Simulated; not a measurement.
# Gd6PtTi, r2SCAN: a self-consistent calculation at fixed positions

Program: an electronic-structure code (development build), plane waves with its own PAW datasets. The cell is a known structure type with other elements put in, at an estimated volume. It was generated, and needn't be a real material.

## Input

Lengths are in Å, energies in eV and positions fractional. Keys for the starting density, mixing and convergence are left out.

```yaml
crystal:
  lattice:
    - [6.729118, 0.0, 0.0]
    - [-3.364559, 5.827588, 0.0]
    - [0.0, -3.885054, 6.27081]
  atoms:
    - { symbol: Gd, position: [0.239, 0.888, 0.76] }
    - { symbol: Gd, position: [0.872, 0.111, 0.76] }
    - { symbol: Gd, position: [0.649, 0.521, 0.76] }
    - { symbol: Gd, position: [0.761, 0.112, 0.24] }
    - { symbol: Gd, position: [0.128, 0.889, 0.24] }
    - { symbol: Gd, position: [0.351, 0.479, 0.24] }
    - { symbol: Pt, position: [0.0, 0.0, 0.0] }
    - { symbol: Ti, position: [0.5, 0.0, 0.5] }
kpoints:
  mp_grid: { grid: [3, 4, 3], shift: [0.5, 0.5, 0.5] }
magnetization:
  spin_polarized: false
scf:
  occupations: { method: methfessel_paxton, width: 0.2231 }
  lower_state_search: standard
hamiltonian:
  pseudopotentials: { kind: paw }
  xc: r2scan
basis:
  ecutwfc: 500
```

## Result

- Free energy: -71066.8197 eV per cell, -8883.3525 eV per atom (its zero depends on the PAW datasets)
- Energy extrapolated to zero smearing: -71066.9029 eV per cell
- Valence electrons: 138
- k-points at the start of the run: 18
- Spin: not polarised

Electrons near each atom are the smooth valence density's integral over a sphere (radii in Å: Gd 1.40, Pt 1.40, Ti 1.40). The spheres may overlap, only waves up to 11 Å⁻¹ are summed, and the values aren't ionic charges.

| Atom | Electrons |
|---|---|
| Gd 1 | 16.07 |
| Gd 2 | 16.07 |
| Gd 3 | 16.07 |
| Gd 4 | 16.07 |
| Gd 5 | 16.07 |
| Gd 6 | 16.07 |
| Pt 7 | 17.85 |
| Ti 8 | 11.25 |

Long-wave Fourier components of the smooth valence density, as its integral over the cell times exp(-iG·r), in electrons:

| h k l | d, Å | Re | Im |
|---|---|---|---|
| 0 0 1 | 6.271 | 11.2 | 0.00 |
| 1 0 0 | 5.567 | 10.2 | 0.00 |
| 1 -1 0 | 5.567 | 10.2 | 0.00 |
| 0 1 -1 | 5.567 | 10.2 | 0.00 |
| 1 0 -1 | 4.954 | 40.2 | 0.00 |
| 1 -1 1 | 4.954 | 40.2 | 0.00 |
| 0 1 0 | 4.954 | 40.2 | 0.00 |
| 0 1 -2 | 3.660 | 8.71 | 0.00 |
| 1 0 1 | 3.660 | 8.72 | 0.00 |
| 1 -1 -1 | 3.660 | 8.72 | 0.00 |
| 2 -1 0 | 3.365 | -10.9 | 0.00 |
| 1 1 -1 | 3.365 | -10.9 | 0.00 |
| 1 -2 1 | 3.365 | -10.9 | 0.00 |
| 0 1 1 | 3.161 | 1.68 | 0.00 |

This state isn't known to be the ground state.
